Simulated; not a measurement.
# Zn2Y, r2SCAN: a self-consistent calculation at fixed positions

Program: an electronic-structure code (development build), plane waves with its own PAW datasets. The cell is a known structure type with other elements put in, at an estimated volume. It was generated, and needn't be a real material.

## Input

Lengths are in Å, energies in eV and positions fractional. Keys for the starting density, mixing and convergence are left out.

```yaml
crystal:
  lattice:
    - [0.0, 2.931226, 2.931226]
    - [2.931226, 0.0, 2.931226]
    - [2.931226, 2.931226, 0.0]
  atoms:
    - { symbol: Zn, position: [0.25, 0.25, 0.25] }
    - { symbol: Zn, position: [0.75, 0.75, 0.75] }
    - { symbol: "Y", position: [0.0, 0.0, 0.0] }
kpoints:
  mp_grid: { grid: [5, 5, 5], shift: [0.0, 0.0, 0.0] }
magnetization:
  spin_polarized: false
scf:
  occupations: { method: fermi_dirac, width: 0.082 }
  lower_state_search: "off"
hamiltonian:
  pseudopotentials: { kind: paw }
  xc: r2scan
basis:
  ecutwfc: 500
```

## Result

- Free energy: -10508.5557 eV per cell, -3502.8519 eV per atom (its zero depends on the PAW datasets)
- Energy extrapolated to zero smearing: -10508.5406 eV per cell
- Valence electrons: 35
- k-points at the start of the run: 10
- Spin: not polarised

Electrons near each atom are the smooth valence density's integral over a sphere (radii in Å: Zn 1.40, Y 1.40). The spheres may overlap, only waves up to 11 Å⁻¹ are summed, and the values aren't ionic charges.

| Atom | Electrons |
|---|---|
| Zn 1 | 11.74 |
| Zn 2 | 11.74 |
| Y 3 | 9.65 |

Long-wave Fourier components of the smooth valence density, as its integral over the cell times exp(-iG·r), in electrons:

| h k l | d, Å | Re | Im |
|---|---|---|---|
| 0 0 1 | 3.385 | 5.99 | 0.00 |
| 0 1 0 | 3.385 | 5.99 | 0.00 |
| 1 0 0 | 3.385 | 5.99 | 0.00 |
| 1 1 1 | 3.385 | 5.99 | 0.00 |
| 0 1 1 | 2.931 | -11.5 | 0.00 |
| 1 0 1 | 2.931 | -11.5 | 0.00 |
| 1 1 0 | 2.931 | -11.5 | 0.00 |
| 0 1 -1 | 2.073 | 16.1 | 0.00 |
| 1 0 -1 | 2.073 | 16.1 | 0.00 |
| 1 1 2 | 2.073 | 16.1 | 0.00 |
| 1 2 1 | 2.073 | 16.1 | 0.00 |
| 1 -1 0 | 2.073 | 16.1 | 0.00 |
| 2 1 1 | 2.073 | 16.1 | 0.00 |
| 1 1 -1 | 1.768 | 2.09 | 0.00 |

This state isn't known to be the ground state.
